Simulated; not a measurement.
# F6CdPd, a composed functional: a self-consistent calculation at fixed positions

Program: an electronic-structure code (development build), plane waves with its own PAW datasets. The cell is disordered. It was generated, and needn't be a real material.

## Input

Lengths are in Å, energies in eV and positions fractional. Keys for the starting density, mixing and convergence are left out.

```yaml
crystal:
  lattice:
    - [4.690273, -0.345212, -0.485152]
    - [-0.019332, 5.401856, -0.697471]
    - [0.00884, -0.206303, 4.829323]
  atoms:
    - { symbol: F, position: [0.572664, 0.51098, 0.947716] }
    - { symbol: F, position: [0.159772, 0.75033, 0.898425] }
    - { symbol: F, position: [0.079852, 0.699404, 0.291427] }
    - { symbol: F, position: [0.581649, 0.88483, 0.9502] }
    - { symbol: F, position: [0.392302, 0.607541, 0.584857] }
    - { symbol: F, position: [0.759227, 0.497461, 0.416384] }
    - { symbol: Cd, position: [0.035773, 0.237825, 0.968896] }
    - { symbol: Pd, position: [0.479017, 0.072201, 0.476487] }
kpoints:
  mp_grid: { grid: [4, 4, 4], shift: [0.0, 0.0, 0.0] }
magnetization:
  spin_polarized: false
scf:
  occupations: { method: fermi_dirac }
  lower_state_search: "off"
hamiltonian:
  pseudopotentials: { kind: paw }
  xc: { exchange: { pbe: 0.33, b88: 0.67 }, correlation: vwn5 }
basis:
  ecutwfc: 420
```

## Result

- Free energy: -20255.8385 eV per cell, -2531.9798 eV per atom (its zero depends on the PAW datasets)
- Energy extrapolated to zero smearing: -20255.6434 eV per cell
- Valence electrons: 80
- k-points at the start of the run: 36
- Spin: not polarised

Electrons near each atom are the smooth valence density's integral over a sphere (radii in Å: F 0.96, Cd 1.40, Pd 1.40). The spheres may overlap, only waves up to 11 Å⁻¹ are summed, and the values aren't ionic charges.

| Atom | Electrons |
|---|---|
| F 1 | 6.48 |
| F 2 | 6.47 |
| F 3 | 6.46 |
| F 4 | 6.52 |
| F 5 | 6.43 |
| F 6 | 6.47 |
| Cd 7 | 18.21 |
| Pd 8 | 16.63 |

Long-wave Fourier components of the smooth valence density, as its integral over the cell times exp(-iG·r), in electrons:

| h k l | d, Å | Re | Im |
|---|---|---|---|
| 0 1 0 | 5.350 | -0.11 | -2.33 |
| 0 0 1 | 4.734 | 6.24 | 2.74 |
| 1 0 0 | 4.690 | -5.39 | -5.57 |
| 0 1 -1 | 3.906 | -3.27 | -5.04 |
| 1 -1 0 | 3.677 | -11.4 | 2.84 |
| 1 0 -1 | 3.532 | 18.0 | 2.58 |
| 1 1 0 | 3.393 | -3.48 | -11.2 |
| 0 1 1 | 3.269 | -1.40 | -3.86 |
| 1 0 1 | 3.162 | 23.7 | -5.30 |
| 1 1 -1 | 3.049 | 2.45 | -20.5 |
| 1 -1 1 | 2.956 | 1.72 | 25.5 |
| 1 -1 -1 | 2.855 | 23.8 | 14.9 |
| 0 2 0 | 2.675 | -2.92 | -13.5 |
| 1 1 1 | 2.537 | 10.7 | -7.87 |

This state isn't known to be the ground state.
